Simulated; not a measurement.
# SnMn3, r2SCAN: a self-consistent calculation at fixed positions

Program: an electronic-structure code (development build), plane waves with its own PAW datasets. The cell is a known structure type with other elements put in, then strained and with its atoms displaced. It was generated, and needn't be a real material.

## Input

Lengths are in Å, energies in eV and positions fractional. Keys for the starting density, mixing and convergence are left out.

```yaml
crystal:
  lattice:
    - [4.064968, 0.018989, -0.012061]
    - [0.018989, 4.087824, -0.003764]
    - [-0.012061, -0.003764, 4.109259]
  atoms:
    - { symbol: Sn, position: [0.977069, 0.018097, 0.987256] }
    - { symbol: Mn, position: [0.01478, 0.468935, 0.511352] }
    - { symbol: Mn, position: [0.500627, 0.000837, 0.504845] }
    - { symbol: Mn, position: [0.457303, 0.472981, 0.031988] }
kpoints:
  mp_grid: { grid: [5, 5, 5], shift: [0.5, 0.0, 0.0] }
magnetization:
  spin_polarized: false
scf:
  occupations: { method: fermi_dirac }
  lower_state_search: "off"
hamiltonian:
  pseudopotentials: { kind: paw }
  xc: r2scan
basis:
  ecutwfc: 500
```

## Result

- Free energy: -17745.1106 eV per cell, -4436.2776 eV per atom (its zero depends on the PAW datasets)
- Energy extrapolated to zero smearing: -17744.9034 eV per cell
- Valence electrons: 59
- k-points at the start of the run: 63
- Spin: not polarised

Electrons near each atom are the smooth valence density's integral over a sphere (radii in Å: Sn 1.40, Mn 1.40). The spheres may overlap, only waves up to 11 Å⁻¹ are summed, and the values aren't ionic charges.

| Atom | Electrons |
|---|---|
| Sn 1 | 12.35 |
| Mn 2 | 14.25 |
| Mn 3 | 14.22 |
| Mn 4 | 14.25 |

Long-wave Fourier components of the smooth valence density, as its integral over the cell times exp(-iG·r), in electrons:

| h k l | d, Å | Re | Im |
|---|---|---|---|
| 0 0 1 | 4.109 | -2.25 | -0.37 |
| 0 1 0 | 4.088 | -1.68 | -5.67 |
| 1 0 0 | 4.065 | -1.75 | -2.85 |
| 0 1 -1 | 2.901 | -2.03 | -2.78 |
| 1 0 -1 | 2.898 | -1.13 | -3.63 |
| 1 1 0 | 2.896 | -3.14 | 3.66 |
| 0 1 1 | 2.895 | -2.28 | 1.69 |
| 1 0 1 | 2.881 | -2.26 | 2.38 |
| 1 -1 0 | 2.869 | -2.10 | 5.89 |
| 1 1 -1 | 2.373 | 30.7 | 6.60 |
| 1 1 1 | 2.361 | 32.1 | 2.70 |
| 1 -1 -1 | 2.356 | 31.7 | 2.08 |
| 1 -1 1 | 2.349 | 31.3 | -2.08 |
| 0 0 2 | 2.055 | 27.6 | -3.70 |

This state isn't known to be the ground state.
